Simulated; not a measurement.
# CHf, PBE: a self-consistent calculation at fixed positions

Program: an electronic-structure code (development build), plane waves with its own PAW datasets. The cell matches entry 9008641 of the Crystallography Open Database, at 1.184 times its volume per atom.

## Input

Lengths are in Å, energies in eV and positions fractional. Keys for the starting density, mixing and convergence are left out.

```yaml
crystal:
  lattice:
    - [0.0, 2.358224, 2.358224]
    - [2.358224, 0.0, 2.358224]
    - [2.358224, 2.358224, 0.0]
  atoms:
    - { symbol: C, position: [0.0, 0.0, 0.0] }
    - { symbol: Hf, position: [0.5, 0.5, 0.5] }
kpoints:
  mp_grid: { grid: [7, 7, 7], shift: [0.0, 0.0, 0.0] }
magnetization:
  spin_polarized: false
scf:
  occupations: { method: fermi_dirac }
  lower_state_search: "off"
hamiltonian:
  pseudopotentials: { kind: paw }
  xc: pbe
basis:
  ecutwfc: 420
```

## Result

- Free energy: -15974.1101 eV per cell, -7987.0550 eV per atom (its zero depends on the PAW datasets)
- Energy extrapolated to zero smearing: -15974.1045 eV per cell
- Valence electrons: 30
- k-points at the start of the run: 20
- Spin: not polarised

Electrons near each atom are the smooth valence density's integral over a sphere (radii in Å: C 1.06, Hf 1.40). The spheres may overlap, only waves up to 11 Å⁻¹ are summed, and the values aren't ionic charges.

| Atom | Electrons |
|---|---|
| C 1 | 3.84 |
| Hf 2 | 24.15 |

Long-wave Fourier components of the smooth valence density, as its integral over the cell times exp(-iG·r), in electrons:

| h k l | d, Å | Re | Im |
|---|---|---|---|
| 0 0 1 | 2.723 | -14.1 | 0.00 |
| 0 1 0 | 2.723 | -14.1 | 0.00 |
| 1 0 0 | 2.723 | -14.1 | 0.00 |
| 1 1 1 | 2.723 | -14.1 | 0.00 |
| 0 1 1 | 2.358 | 16.1 | 0.00 |
| 1 0 1 | 2.358 | 16.1 | 0.00 |
| 1 1 0 | 2.358 | 16.1 | 0.00 |
| 0 1 -1 | 1.667 | 10.1 | 0.00 |
| 1 0 -1 | 1.667 | 10.1 | 0.00 |
| 1 1 2 | 1.667 | 10.1 | 0.00 |
| 1 -1 0 | 1.667 | 10.1 | 0.00 |
| 1 2 1 | 1.667 | 10.1 | 0.00 |
| 2 1 1 | 1.667 | 10.1 | 0.00 |
| 0 1 2 | 1.422 | -6.73 | 0.00 |

This state isn't known to be the ground state.
